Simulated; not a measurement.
# BH3, PBE: a self-consistent calculation at fixed positions

Program: an electronic-structure code (development build), plane waves with its own PAW datasets. The system is an isolated atom, molecule or cluster in a periodic box.

## Input

Lengths are in Å, energies in eV and positions fractional. Keys for the starting density, mixing and convergence are left out.

```yaml
crystal:
  lattice:
    - [12.346622, 0.0, 0.0]
    - [0.0, 12.322806, 0.0]
    - [0.0, 0.0, 11.791471]
  atoms:
    - { symbol: B, position: [0.509027569, 0.516974107, 0.515454267] }
    - { symbol: H, position: [0.571358155, 0.558643245, 0.448822606] }
    - { symbol: H, position: [0.491347673, 0.429470269, 0.518808898] }
    - { symbol: H, position: [0.428641845, 0.570529731, 0.551177394] }
kpoints:
  mp_grid: { grid: [1, 1, 1], shift: [0.0, 0.0, 0.0] }
magnetization:
  spin_polarized: false
scf:
  occupations: { method: fermi_dirac, width: 0.0222 }
  lower_state_search: "off"
hamiltonian:
  pseudopotentials: { kind: paw }
  xc: pbe
basis:
  ecutwfc: 420
```

## Result

- Free energy: -202.1723 eV per cell, -50.5431 eV per atom (its zero depends on the PAW datasets)
- Energy extrapolated to zero smearing: -202.1723 eV per cell
- Valence electrons: 6
- k-points at the start of the run: 1
- Spin: not polarised

Electrons near each atom are the smooth valence density's integral over a sphere (radii in Å: B 1.15, H 0.66). The spheres may overlap, only waves up to 11 Å⁻¹ are summed, and the values aren't ionic charges.

| Atom | Electrons |
|---|---|
| B 1 | 3.14 |
| H 2 | 0.77 |
| H 3 | 0.87 |
| H 4 | 0.74 |

Long-wave Fourier components of the smooth valence density, as its integral over the cell times exp(-iG·r), in electrons:

| h k l | d, Å | Re | Im |
|---|---|---|---|
| 1 0 0 | 12.347 | -5.58 | 0.08 |
| 0 1 0 | 12.323 | -5.48 | 0.67 |
| 0 0 1 | 11.791 | -5.66 | 0.37 |
| 1 1 0 | 8.722 | 5.11 | -0.66 |
| 1 -1 0 | 8.722 | 5.10 | 0.47 |
| 1 0 1 | 8.527 | 5.57 | -0.43 |
| 1 0 -1 | 8.527 | 4.96 | 0.27 |
| 0 1 1 | 8.520 | 5.18 | -0.93 |
| 0 1 -1 | 8.520 | 5.18 | -0.28 |
| 1 1 1 | 7.012 | -5.10 | 1.02 |
| 1 1 -1 | 7.012 | -4.54 | 0.19 |
| 1 -1 1 | 7.012 | -5.09 | -0.20 |
| 1 -1 -1 | 7.012 | -4.55 | -0.64 |
| 2 0 0 | 6.173 | 4.48 | -0.13 |

This state isn't known to be the ground state.
